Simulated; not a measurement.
# V2As2, PBE: a self-consistent calculation at fixed positions

Program: an electronic-structure code (development build), plane waves with its own PAW datasets. The cell is a known structure type with other elements put in, at an estimated volume. It was generated, and needn't be a real material.

## Input

Lengths are in Å, energies in eV and positions fractional. Keys for the starting density, mixing and convergence are left out.

```yaml
crystal:
  lattice:
    - [2.64251658, 2.64251658, 0.0]
    - [-2.64251658, 2.64251658, 0.0]
    - [0.0, 0.0, 5.28503317]
  atoms:
    - { symbol: V, position: [0.0, 0.0, 0.0], spin: 2.0 }
    - { symbol: V, position: [0.5, 0.5, 0.5], spin: 2.0 }
    - { symbol: As, position: [0.0, 0.0, 0.5] }
    - { symbol: As, position: [0.5, 0.5, 0.0] }
kpoints:
  mp_grid: { grid: [5, 5, 4], shift: [0.0, 0.0, 0.5] }
magnetization:
  spin_polarized: true
scf:
  occupations: { method: fermi_dirac }
hamiltonian:
  pseudopotentials: { kind: paw }
  xc: pbe
basis:
  ecutwfc: 420
```

## Result

- Free energy: -15537.6996 eV per cell, -3884.4249 eV per atom (its zero depends on the PAW datasets)
- Energy extrapolated to zero smearing: -15537.6160 eV per cell
- Valence electrons: 56
- k-points at the start of the run: 12
- Spin: collinear
- Total spin moment of the cell: about 3.8 μB

Electrons near each atom are the smooth valence density's integral over a sphere (radii in Å: V 1.40, As 1.40). The spheres may overlap, only waves up to 11 Å⁻¹ are summed, and the values aren't ionic charges. The spin moments are the program's own, from other spheres that don't overlap.

| Atom | Electrons | Spin moment, μB |
|---|---|---|
| V 1 | 11.97 | 1.82 |
| V 2 | 11.97 | 1.82 |
| As 3 | 14.24 | -0.14 |
| As 4 | 14.24 | -0.14 |

Long-wave Fourier components of the smooth valence density, as the integral over the cell of the density times exp(-iG·r), in electrons:

| h k l | d, Å | Re | Im |
|---|---|---|---|
| 0 1 1 | 3.051 | -3.54 | 0.00 |
| 0 1 -1 | 3.051 | -3.54 | 0.00 |
| 1 0 1 | 3.051 | -3.54 | 0.00 |
| 1 0 -1 | 3.051 | -3.54 | 0.00 |
| 0 0 2 | 2.643 | 33.4 | 0.00 |
| 1 1 0 | 2.643 | 33.4 | 0.00 |
| 1 -1 0 | 2.643 | 33.4 | 0.00 |
| 1 1 2 | 1.869 | 23.9 | 0.00 |
| 1 1 -2 | 1.869 | 23.9 | 0.00 |
| 1 -1 2 | 1.869 | 23.9 | 0.00 |
| 1 -1 -2 | 1.869 | 23.9 | 0.00 |
| 0 2 0 | 1.869 | 23.9 | 0.00 |
| 2 0 0 | 1.869 | 23.9 | 0.00 |
| 0 1 3 | 1.593 | -2.51 | 0.00 |

This state isn't known to be the ground state.
